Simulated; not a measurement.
# KErTe2, PBE: a self-consistent calculation at fixed positions

Program: an electronic-structure code (development build), plane waves with its own PAW datasets. The cell is strained, with displaced atoms. It was generated, and needn't be a real material.

## Input

Lengths are in Å, energies in eV and positions fractional. Keys for the starting density, mixing and convergence are left out.

```yaml
crystal:
  lattice:
    - [2.177744, 3.655477, -0.087884]
    - [-2.197023, 3.666608, -0.058755]
    - [-0.047009, -2.596002, 8.204998]
  atoms:
    - { symbol: K, position: [0.588842, 0.437666, 0.547508] }
    - { symbol: Er, position: [0.103831, 0.952527, 0.02907] }
    - { symbol: Te, position: [0.249801, 0.296664, 0.760021] }
    - { symbol: Te, position: [0.787562, 0.786465, 0.205466] }
kpoints:
  mp_grid: { grid: [5, 5, 3], shift: [0.5, 0.5, 0.5] }
magnetization:
  spin_polarized: false
scf:
  occupations: { method: fermi_dirac }
  lower_state_search: "off"
hamiltonian:
  pseudopotentials: { kind: paw }
  xc: pbe
basis:
  ecutwfc: 420
```

## Result

- Free energy: -27587.0958 eV per cell, -6896.7739 eV per atom (its zero depends on the PAW datasets)
- Energy extrapolated to zero smearing: -27586.7935 eV per cell
- Valence electrons: 63
- k-points at the start of the run: 38
- Spin: not polarised

Electrons near each atom are the smooth valence density's integral over a sphere (radii in Å: K 1.40, Er 1.40, Te 1.40). The spheres may overlap, only waves up to 11 Å⁻¹ are summed, and the values aren't ionic charges.

| Atom | Electrons |
|---|---|
| K 1 | 7.97 |
| Er 2 | 20.05 |
| Te 3 | 14.22 |
| Te 4 | 14.34 |

Long-wave Fourier components of the smooth valence density, as its integral over the cell times exp(-iG·r), in electrons:

| h k l | d, Å | Re | Im |
|---|---|---|---|
| 0 0 1 | 8.151 | 17.4 | -0.76 |
| 0 0 2 | 4.075 | -0.62 | -14.4 |
| 0 1 0 | 3.715 | 9.43 | 2.75 |
| 1 0 0 | 3.685 | 10.5 | -7.06 |
| 1 1 -1 | 3.639 | 5.13 | -0.89 |
| 1 0 -1 | 3.613 | -0.40 | -4.10 |
| 0 1 -1 | 3.606 | -1.37 | 19.1 |
| 1 1 0 | 3.468 | 0.77 | 1.40 |
| 1 1 -2 | 3.195 | 34.9 | -7.78 |
| 0 1 1 | 3.193 | 39.6 | -0.70 |
| 1 0 1 | 3.150 | 33.1 | -15.2 |
| 1 0 -2 | 3.020 | 0.92 | -1.57 |
| 0 1 -2 | 2.995 | 3.51 | 7.43 |
| 1 1 1 | 2.876 | 6.30 | -4.62 |

This state isn't known to be the ground state.
